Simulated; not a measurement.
# Cu5Al5, a composed functional: a self-consistent calculation at fixed positions

Program: an electronic-structure code (development build), plane waves with its own PAW datasets. The cell matches entry 9017529 of the Crystallography Open Database, at 1.027 times its volume per atom.

## Input

Lengths are in Å, energies in eV and positions fractional. Keys for the starting density, mixing and convergence are left out.

```yaml
crystal:
  lattice:
    - [0.0, 4.14129, 0.0]
    - [2.090136, -2.070645, -5.715646]
    - [-6.086334, 2.070645, 0.0]
  atoms:
    - { symbol: Cu, position: [0.0, 0.0, 0.0] }
    - { symbol: Cu, position: [0.256, 0.24, 0.728] }
    - { symbol: Cu, position: [0.744, 0.76, 0.272] }
    - { symbol: Cu, position: [0.109, 0.772, 0.554] }
    - { symbol: Cu, position: [0.891, 0.228, 0.446] }
    - { symbol: Al, position: [0.5, 0.5, 0.5] }
    - { symbol: Al, position: [0.155, 0.457, 0.147] }
    - { symbol: Al, position: [0.845, 0.543, 0.853] }
    - { symbol: Al, position: [0.382, 0.987, 0.223] }
    - { symbol: Al, position: [0.618, 0.013, 0.777] }
kpoints:
  mp_grid: { grid: [5, 3, 3], shift: [0.0, 0.5, 0.5] }
magnetization:
  spin_polarized: false
scf:
  occupations: { method: cold, width: 0.1063 }
  lower_state_search: "off"
hamiltonian:
  pseudopotentials: { kind: paw }
  xc: { exchange: r2scan, correlation: pbe }
basis:
  ecutwfc: 500
```

## Result

- Free energy: -35856.7613 eV per cell, -3585.6761 eV per atom (its zero depends on the PAW datasets)
- Energy extrapolated to zero smearing: -35856.7622 eV per cell
- Valence electrons: 110
- k-points at the start of the run: 23
- Spin: not polarised

Electrons near each atom are the smooth valence density's integral over a sphere (radii in Å: Cu 1.40, Al 1.40). The spheres may overlap, only waves up to 11 Å⁻¹ are summed, and the values aren't ionic charges.

| Atom | Electrons |
|---|---|
| Cu 1 | 18.93 |
| Cu 2 | 18.88 |
| Cu 3 | 18.88 |
| Cu 4 | 18.81 |
| Cu 5 | 18.81 |
| Al 6 | 2.26 |
| Al 7 | 2.17 |
| Al 8 | 2.17 |
| Al 9 | 2.23 |
| Al 10 | 2.23 |

Long-wave Fourier components of the smooth valence density, as its integral over the cell times exp(-iG·r), in electrons:

| h k l | d, Å | Re | Im |
|---|---|---|---|
| 0 0 1 | 5.716 | -19.3 | 0.00 |
| 0 1 0 | 5.716 | 22.7 | 0.00 |
| 0 1 -1 | 4.988 | -9.43 | 0.00 |
| 1 0 0 | 3.825 | 38.1 | 0.00 |
| 1 -1 1 | 3.825 | 38.2 | 0.00 |
| 1 0 1 | 3.561 | 29.4 | 0.00 |
| 1 -1 0 | 3.561 | 29.4 | 0.00 |
| 0 1 1 | 3.487 | 31.7 | 0.00 |
| 0 1 -2 | 3.002 | 4.81 | 0.00 |
| 0 2 -1 | 3.002 | 43.9 | 0.00 |
| 1 0 -1 | 2.898 | -39.3 | 0.00 |
| 1 -1 2 | 2.898 | -39.3 | 0.00 |
| 1 1 0 | 2.898 | 5.87 | 0.00 |
| 1 -2 1 | 2.898 | 5.89 | 0.00 |

This state isn't known to be the ground state.
